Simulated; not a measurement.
# SbMn2Na3O6, a composed functional: a self-consistent calculation at fixed positions

Program: an electronic-structure code (development build), plane waves with its own PAW datasets. The cell is disordered. It was generated, and needn't be a real material.

## Input

Lengths are in Å, energies in eV and positions fractional. Keys for the starting density, mixing and convergence are left out.

```yaml
crystal:
  lattice:
    - [5.204578, -1.070247, 0.721142]
    - [-0.207217, 5.524275, 0.0909]
    - [-0.374114, 0.093527, 5.431366]
  atoms:
    - { symbol: Sb, position: [0.581261, 0.766069, 0.60405] }
    - { symbol: Mn, position: [0.768352, 0.179481, 0.893687] }
    - { symbol: Mn, position: [0.15166, 0.82171, 0.362382] }
    - { symbol: Na, position: [0.739547, 0.363427, 0.415889] }
    - { symbol: Na, position: [0.219811, 0.413853, 0.101197] }
    - { symbol: Na, position: [0.211765, 0.951703, 0.851327] }
    - { symbol: O, position: [0.786747, 0.801227, 0.985965] }
    - { symbol: O, position: [0.217337, 0.461617, 0.657833] }
    - { symbol: O, position: [0.454382, 0.109667, 0.175719] }
    - { symbol: O, position: [0.58279, 0.678029, 0.225303] }
    - { symbol: O, position: [0.937299, 0.046206, 0.565228] }
    - { symbol: O, position: [0.769166, 0.979429, 0.26833] }
kpoints:
  mp_grid: { grid: [4, 4, 4], shift: [0.5, 0.0, 0.0] }
magnetization:
  spin_polarized: false
scf:
  occupations: { method: cold, width: 0.0243 }
  lower_state_search: "off"
hamiltonian:
  pseudopotentials: { kind: paw }
  xc: { exchange: { slater: 0.24, b88: 0.76 }, correlation: vwn5 }
basis:
  ecutwfc: 420
```

## Result

- Free energy: -22217.0800 eV per cell, -1851.4233 eV per atom (its zero depends on the PAW datasets)
- Energy extrapolated to zero smearing: -22217.0802 eV per cell
- Valence electrons: 108
- k-points at the start of the run: 32
- Spin: not polarised

Electrons near each atom are the smooth valence density's integral over a sphere (radii in Å: Sb 1.40, Mn 1.40, Na 1.40, O 0.95). The spheres may overlap, only waves up to 11 Å⁻¹ are summed, and the values aren't ionic charges.

| Atom | Electrons |
|---|---|
| Sb 1 | 13.27 |
| Mn 2 | 14.23 |
| Mn 3 | 14.14 |
| Na 4 | 8.54 |
| Na 5 | 8.43 |
| Na 6 | 8.55 |
| O 7 | 5.52 |
| O 8 | 5.48 |
| O 9 | 5.54 |
| O 10 | 5.58 |
| O 11 | 5.60 |
| O 12 | 5.54 |

Long-wave Fourier components of the smooth valence density, as its integral over the cell times exp(-iG·r), in electrons:

| h k l | d, Å | Re | Im |
|---|---|---|---|
| 0 0 1 | 5.426 | -3.73 | -5.08 |
| 0 1 0 | 5.369 | 17.1 | 8.71 |
| 1 0 0 | 5.199 | -0.68 | 9.03 |
| 1 -1 0 | 4.274 | -3.13 | 12.7 |
| 0 1 1 | 3.921 | 8.55 | -11.4 |
| 1 0 1 | 3.902 | -3.69 | 1.88 |
| 0 1 -1 | 3.720 | -0.97 | -17.6 |
| 1 0 -1 | 3.622 | 3.19 | -1.77 |
| 1 -1 1 | 3.390 | -11.8 | 3.10 |
| 1 1 0 | 3.359 | 14.2 | 1.71 |
| 1 -1 -1 | 3.326 | 10.6 | 1.63 |
| 1 1 1 | 2.966 | -2.69 | 12.2 |
| 1 1 -1 | 2.758 | -15.7 | 8.71 |
| 0 0 2 | 2.713 | 0.77 | 7.08 |

This state isn't known to be the ground state.
